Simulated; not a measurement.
# Be3F6, r2SCAN: a self-consistent calculation at fixed positions

Program: an electronic-structure code (development build), plane waves with its own PAW datasets. The cell is strained, with displaced atoms. It was generated, and needn't be a real material.

## Input

Lengths are in Å, energies in eV and positions fractional. Keys for the starting density, mixing and convergence are left out.

```yaml
crystal:
  lattice:
    - [2.512355, 4.274932, 0.049939]
    - [-2.378246, 4.197504, 0.004735]
    - [0.049632, 0.034659, 5.452479]
  atoms:
    - { symbol: Be, position: [0.503533, 0.502189, 0.989365] }
    - { symbol: Be, position: [0.527574, 0.989486, 0.321476] }
    - { symbol: Be, position: [0.983185, 0.489127, 0.644038] }
    - { symbol: F, position: [0.188903, 0.212716, 0.501091] }
    - { symbol: F, position: [0.805488, 0.409109, 0.830976] }
    - { symbol: F, position: [0.590296, 0.175547, 0.18] }
    - { symbol: F, position: [0.790265, 0.794226, 0.49903] }
    - { symbol: F, position: [0.189346, 0.600167, 0.85188] }
    - { symbol: F, position: [0.417052, 0.804218, 0.180668] }
kpoints:
  mp_grid: { grid: [4, 4, 4], shift: [0.5, 0.0, 0.0] }
magnetization:
  spin_polarized: false
scf:
  occupations: { method: cold, width: 0.0153 }
  lower_state_search: "off"
hamiltonian:
  pseudopotentials: { kind: paw }
  xc: r2scan
total_charge: -2
basis:
  ecutwfc: 500
```

## Result

- Free energy: -5137.4313 eV per cell, -570.8257 eV per atom (its zero depends on the PAW datasets)
- Energy extrapolated to zero smearing: -5137.4312 eV per cell
- Valence electrons: 50
- k-points at the start of the run: 32
- Spin: not polarised

Electrons near each atom are the smooth valence density's integral over a sphere (radii in Å: Be 1.31, F 0.96). The spheres may overlap, only waves up to 11 Å⁻¹ are summed, and the values aren't ionic charges.

| Atom | Electrons |
|---|---|
| Be 1 | 4.29 |
| Be 2 | 7.11 |
| Be 3 | 6.14 |
| F 4 | 6.89 |
| F 5 | 6.89 |
| F 6 | 6.93 |
| F 7 | 6.90 |
| F 8 | 6.83 |
| F 9 | 6.88 |

Long-wave Fourier components of the smooth valence density, as its integral over the cell times exp(-iG·r), in electrons:

| h k l | d, Å | Re | Im |
|---|---|---|---|
| 0 0 1 | 5.452 | -0.58 | -0.89 |
| 1 0 0 | 4.293 | -3.24 | 0.80 |
| 1 1 0 | 4.234 | -6.66 | -0.50 |
| 0 1 0 | 4.177 | -3.05 | 0.53 |
| 1 0 1 | 3.409 | -6.25 | 12.5 |
| 1 1 1 | 3.364 | 13.4 | 2.04 |
| 1 0 -1 | 3.337 | -6.01 | -13.9 |
| 0 1 -1 | 3.331 | -6.85 | 13.7 |
| 1 1 -1 | 3.324 | 12.1 | 0.17 |
| 0 1 1 | 3.301 | -6.00 | -12.1 |
| 0 0 2 | 2.726 | -0.50 | 1.40 |
| 2 1 0 | 2.479 | -4.22 | -1.10 |
| 1 -1 0 | 2.444 | -6.38 | 1.25 |
| 1 2 0 | 2.412 | -5.12 | 1.26 |

This state isn't known to be the ground state.
